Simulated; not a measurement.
# Re8Y4, r2SCAN: a self-consistent calculation at fixed positions

Program: an electronic-structure code (development build), plane waves with its own PAW datasets. The cell is a known structure type with other elements put in, then strained and with its atoms displaced. It was generated, and needn't be a real material.

## Input

Lengths are in Å, energies in eV and positions fractional. Keys for the starting density, mixing and convergence are left out.

```yaml
crystal:
  lattice:
    - [5.668116, -0.145547, -0.17871]
    - [-2.960106, 4.799039, 0.016546]
    - [-0.291306, -0.137042, 8.861746]
  atoms:
    - { symbol: Re, position: [0.986221, 0.009067, 0.984547] }
    - { symbol: Re, position: [0.948575, 0.994037, 0.50858] }
    - { symbol: "Y", position: [0.318456, 0.657013, 0.055676] }
    - { symbol: "Y", position: [0.69149, 0.398444, 0.559937] }
    - { symbol: "Y", position: [0.34232, 0.7204, 0.434195] }
    - { symbol: "Y", position: [0.697831, 0.286011, 0.957508] }
    - { symbol: Re, position: [0.827985, 0.658791, 0.220298] }
    - { symbol: Re, position: [0.153212, 0.831713, 0.767867] }
    - { symbol: Re, position: [0.393524, 0.22305, 0.252671] }
    - { symbol: Re, position: [0.100081, 0.324726, 0.761213] }
    - { symbol: Re, position: [0.872809, 0.192075, 0.252743] }
    - { symbol: Re, position: [0.672131, 0.826843, 0.755504] }
kpoints:
  mp_grid: { grid: [4, 4, 2], shift: [0.0, 0.0, 0.5] }
magnetization:
  spin_polarized: false
scf:
  occupations: { method: gaussian, width: 0.23 }
  lower_state_search: "off"
hamiltonian:
  pseudopotentials: { kind: paw }
  xc: r2scan
basis:
  ecutwfc: 500
```

## Result

- Free energy: -102483.8046 eV per cell, -8540.3171 eV per atom (its zero depends on the PAW datasets)
- Energy extrapolated to zero smearing: -102483.6878 eV per cell
- Valence electrons: 164
- k-points at the start of the run: 16
- Spin: not polarised

Electrons near each atom are the smooth valence density's integral over a sphere (radii in Å: Re 1.40, Y 1.40). The spheres may overlap, only waves up to 11 Å⁻¹ are summed, and the values aren't ionic charges.

| Atom | Electrons |
|---|---|
| Re 1 | 13.94 |
| Re 2 | 13.64 |
| Y 3 | 9.03 |
| Y 4 | 9.00 |
| Y 5 | 8.93 |
| Y 6 | 9.15 |
| Re 7 | 13.77 |
| Re 8 | 13.67 |
| Re 9 | 13.71 |
| Re 10 | 13.85 |
| Re 11 | 13.66 |
| Re 12 | 13.89 |

Long-wave Fourier components of the smooth valence density, as its integral over the cell times exp(-iG·r), in electrons:

| h k l | d, Å | Re | Im |
|---|---|---|---|
| 0 0 1 | 8.845 | 5.68 | 1.09 |
| 1 -1 0 | 4.969 | 13.9 | 6.29 |
| 1 0 0 | 4.739 | 24.8 | 11.1 |
| 0 1 0 | 4.720 | 15.0 | -0.82 |
| 0 0 2 | 4.422 | -21.2 | 1.89 |
| 1 -1 -1 | 4.408 | 9.89 | 0.74 |
| 1 0 -1 | 4.308 | -3.39 | -10.9 |
| 1 -1 1 | 4.260 | -13.7 | 0.69 |
| 0 1 -1 | 4.223 | 13.4 | -8.54 |
| 0 1 1 | 4.107 | -12.4 | 4.58 |
| 1 0 1 | 4.058 | 10.3 | 6.19 |
| 1 -1 -2 | 3.371 | 4.66 | 6.20 |
| 1 0 -2 | 3.355 | -7.10 | 0.42 |
| 0 1 -2 | 3.282 | 3.79 | -4.66 |

This state isn't known to be the ground state.
